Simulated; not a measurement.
# La2Pd2K2O6, r2SCAN: a self-consistent calculation at fixed positions

Program: an electronic-structure code (development build), plane waves with its own PAW datasets. The cell is a slab in vacuum. It was generated, and needn't be a real material.

## Input

Lengths are in Å, energies in eV and positions fractional. Keys for the starting density, mixing and convergence are left out.

```yaml
crystal:
  lattice:
    - [4.150539, 0.0, 0.0]
    - [-2.158231, 6.880312, 0.0]
    - [0.0, 0.0, 23.51952403]
  atoms:
    - { symbol: La, position: [0.702318, 0.412233, 0.4731079] }
    - { symbol: La, position: [0.40874, 0.869879, 0.52672456] }
    - { symbol: Pd, position: [0.12357, 0.225497, 0.5667998] }
    - { symbol: Pd, position: [0.04444, 0.053606, 0.42774548] }
    - { symbol: K, position: [0.406129, 0.744585, 0.36140187] }
    - { symbol: K, position: [0.787609, 0.566313, 0.63859813] }
    - { symbol: O, position: [0.895155, 0.775566, 0.45296222] }
    - { symbol: O, position: [0.297826, 0.53425, 0.53964008] }
    - { symbol: O, position: [0.516179, 0.093427, 0.42930553] }
    - { symbol: O, position: [0.619809, 0.218599, 0.56093821] }
    - { symbol: O, position: [0.174536, 0.362759, 0.40716029] }
    - { symbol: O, position: [0.936132, 0.928034, 0.58618106] }
kpoints:
  mp_grid: { grid: [5, 3, 1], shift: [0.5, 0.5, 0.0] }
magnetization:
  spin_polarized: false
scf:
  occupations: { method: fermi_dirac }
  lower_state_search: "off"
hamiltonian:
  pseudopotentials: { kind: paw }
  xc: r2scan
efield:
  axis: 3
  dipole_correction: true
basis:
  ecutwfc: 500
```

## Result

- Free energy: -33004.5808 eV per cell, -2750.3817 eV per atom (its zero depends on the PAW datasets)
- Energy extrapolated to zero smearing: -33004.5529 eV per cell
- Valence electrons: 112
- k-points at the start of the run: 8
- Spin: not polarised

Electrons near each atom are the smooth valence density's integral over a sphere (radii in Å: La 1.40, Pd 1.40, K 1.40, O 0.95). The spheres may overlap, only waves up to 11 Å⁻¹ are summed, and the values aren't ionic charges.

| Atom | Electrons |
|---|---|
| La 1 | 8.14 |
| La 2 | 8.15 |
| Pd 3 | 17.30 |
| Pd 4 | 17.51 |
| K 5 | 7.82 |
| K 6 | 7.81 |
| O 7 | 5.63 |
| O 8 | 5.61 |
| O 9 | 5.68 |
| O 10 | 5.67 |
| O 11 | 5.55 |
| O 12 | 5.59 |

Long-wave Fourier components of the smooth valence density, as its integral over the cell times exp(-iG·r), in electrons:

| h k l | d, Å | Re | Im |
|---|---|---|---|
| 0 0 1 | 23.520 | -97.8 | -1.42 |
| 0 0 2 | 11.760 | 62.2 | 2.01 |
| 0 0 3 | 7.840 | -21.2 | -1.29 |
| 0 1 0 | 6.880 | 12.0 | -13.0 |
| 0 1 1 | 6.604 | -8.00 | 6.94 |
| 0 1 -1 | 6.604 | -16.2 | 20.9 |
| 0 1 2 | 5.939 | 4.99 | -4.24 |
| 0 1 -2 | 5.939 | 17.4 | -24.7 |
| 0 0 4 | 5.880 | -10.2 | -0.62 |
| 0 1 3 | 5.171 | -0.78 | 1.77 |
| 0 1 -3 | 5.171 | -12.6 | 19.4 |
| 0 0 5 | 4.704 | 26.2 | 3.09 |
| 0 1 4 | 4.470 | -6.89 | 4.60 |
| 0 1 -4 | 4.470 | 2.36 | -5.19 |

This state isn't known to be the ground state.
